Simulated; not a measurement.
# Ga2Cd6, a composed functional: a self-consistent calculation at fixed positions

Program: an electronic-structure code (development build), plane waves with its own PAW datasets. The cell is a known structure type with other elements put in, at an estimated volume. It was generated, and needn't be a real material.

## Input

Lengths are in Å, energies in eV and positions fractional. Keys for the starting density, mixing and convergence are left out.

```yaml
crystal:
  lattice:
    - [6.070126, 0.0, 0.0]
    - [-3.035063, 5.256884, 0.0]
    - [-3.035063, 1.752295, 5.244143]
  atoms:
    - { symbol: Ga, position: [0.0, 0.0, 0.0] }
    - { symbol: Ga, position: [0.5, 0.5, 0.5] }
    - { symbol: Cd, position: [0.1424, 0.6425, 0.2499] }
    - { symbol: Cd, position: [0.3575, 0.25, 0.2499] }
    - { symbol: Cd, position: [0.75, 0.8576, 0.2499] }
    - { symbol: Cd, position: [0.8576, 0.3575, 0.7501] }
    - { symbol: Cd, position: [0.6425, 0.75, 0.7501] }
    - { symbol: Cd, position: [0.25, 0.1424, 0.7501] }
kpoints:
  mp_grid: { grid: [4, 4, 4], shift: [0.0, 0.0, 0.0] }
magnetization:
  spin_polarized: false
scf:
  occupations: { method: fermi_dirac }
  lower_state_search: "off"
hamiltonian:
  pseudopotentials: { kind: paw }
  xc: { exchange: { rpw86: 0.82, b88: 0.18 }, correlation: lda }
basis:
  ecutwfc: 420
```

## Result

- Free energy: -57784.3653 eV per cell, -7223.0457 eV per atom (its zero depends on the PAW datasets)
- Energy extrapolated to zero smearing: -57784.3210 eV per cell
- Valence electrons: 146
- k-points at the start of the run: 14
- Spin: not polarised

Electrons near each atom are the smooth valence density's integral over a sphere (radii in Å: Ga 1.40, Cd 1.40). The spheres may overlap, only waves up to 11 Å⁻¹ are summed, and the values aren't ionic charges.

| Atom | Electrons |
|---|---|
| Ga 1 | 13.43 |
| Ga 2 | 13.42 |
| Cd 3 | 19.08 |
| Cd 4 | 19.08 |
| Cd 5 | 19.08 |
| Cd 6 | 19.08 |
| Cd 7 | 19.08 |
| Cd 8 | 19.08 |

Long-wave Fourier components of the smooth valence density, as its integral over the cell times exp(-iG·r), in electrons:

| h k l | d, Å | Re | Im |
|---|---|---|---|
| 0 0 1 | 5.244 | 0.06 | 0.00 |
| 1 0 -1 | 4.371 | 39.9 | 0.00 |
| 1 -1 0 | 4.371 | 39.9 | 0.00 |
| 0 1 1 | 4.371 | 39.9 | 0.00 |
| 0 1 -1 | 3.149 | 3.27 | 0.00 |
| 1 0 1 | 3.149 | 3.27 | 0.00 |
| 1 -1 -2 | 3.149 | 3.27 | 0.00 |
| 1 1 0 | 3.035 | -18.0 | 0.00 |
| 2 -1 -1 | 3.035 | -18.0 | 0.00 |
| 1 -2 -1 | 3.035 | -18.0 | 0.00 |
| 1 1 1 | 2.627 | 54.3 | 0.00 |
| 1 1 -1 | 2.627 | -54.3 | 0.00 |
| 1 -2 0 | 2.627 | 54.3 | 0.00 |
| 2 -1 0 | 2.627 | -54.3 | 0.00 |

This state isn't known to be the ground state.
